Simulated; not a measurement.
# W2, PBE: a self-consistent calculation at fixed positions

Program: an electronic-structure code (development build), plane waves with its own PAW datasets. The cell matches entry 9006515 of the Crystallography Open Database, at 0.992 times its volume per atom.

## Input

Lengths are in Å, energies in eV and positions fractional. Keys for the starting density, mixing and convergence are left out.

```yaml
crystal:
  lattice:
    - [-1.6023545, 1.6023545, 1.6023545]
    - [3.20470899, -3.20470899, 3.20470899]
    - [1.6023545, 1.6023545, -1.6023545]
  atoms:
    - { symbol: W, position: [0.0, 0.0, 0.0] }
    - { symbol: W, position: [0.0, 0.5, 0.0] }
kpoints:
  mp_grid: { grid: [8, 4, 8], shift: [0.0, 0.0, 0.0] }
magnetization:
  spin_polarized: false
scf:
  occupations: { method: fermi_dirac, width: 0.0518 }
hamiltonian:
  pseudopotentials: { kind: paw }
  xc: pbe
basis:
  ecutwfc: 420
```

## Result

- Free energy: -20769.6384 eV per cell, -10384.8192 eV per atom (its zero depends on the PAW datasets)
- Energy extrapolated to zero smearing: -20769.6380 eV per cell
- Valence electrons: 28
- k-points at the start of the run: 55
- Spin: not polarised

Electrons near each atom are the smooth valence density's integral over a sphere (radii in Å: W 1.40). The spheres may overlap, only waves up to 11 Å⁻¹ are summed, and the values aren't ionic charges.

| Atom | Electrons |
|---|---|
| W 1 | 12.57 |
| W 2 | 12.57 |

Long-wave Fourier components of the smooth valence density, as its integral over the cell times exp(-iG·r), in electrons:

| h k l | d, Å | Re | Im |
|---|---|---|---|
| 1 0 -1 | 2.266 | 9.76 | 0.00 |
| 0 2 -1 | 2.266 | 9.76 | 0.00 |
| 1 -2 0 | 2.266 | 9.76 | 0.00 |
| 0 0 1 | 2.266 | 9.76 | 0.00 |
| 1 0 0 | 2.266 | 9.76 | 0.00 |
| 0 2 0 | 2.266 | 9.76 | 0.00 |
| 1 -2 1 | 1.602 | 4.42 | 0.00 |
| 1 -2 -1 | 1.602 | 4.42 | 0.00 |
| 1 2 -1 | 1.602 | 4.42 | 0.00 |
| 0 2 -2 | 1.308 | 2.15 | 0.00 |
| 2 -2 0 | 1.308 | 2.15 | 0.00 |
| 1 0 -2 | 1.308 | 2.15 | 0.00 |
| 1 2 -2 | 1.308 | 2.15 | 0.00 |
| 2 0 -1 | 1.308 | 2.15 | 0.00 |

This state isn't known to be the ground state.
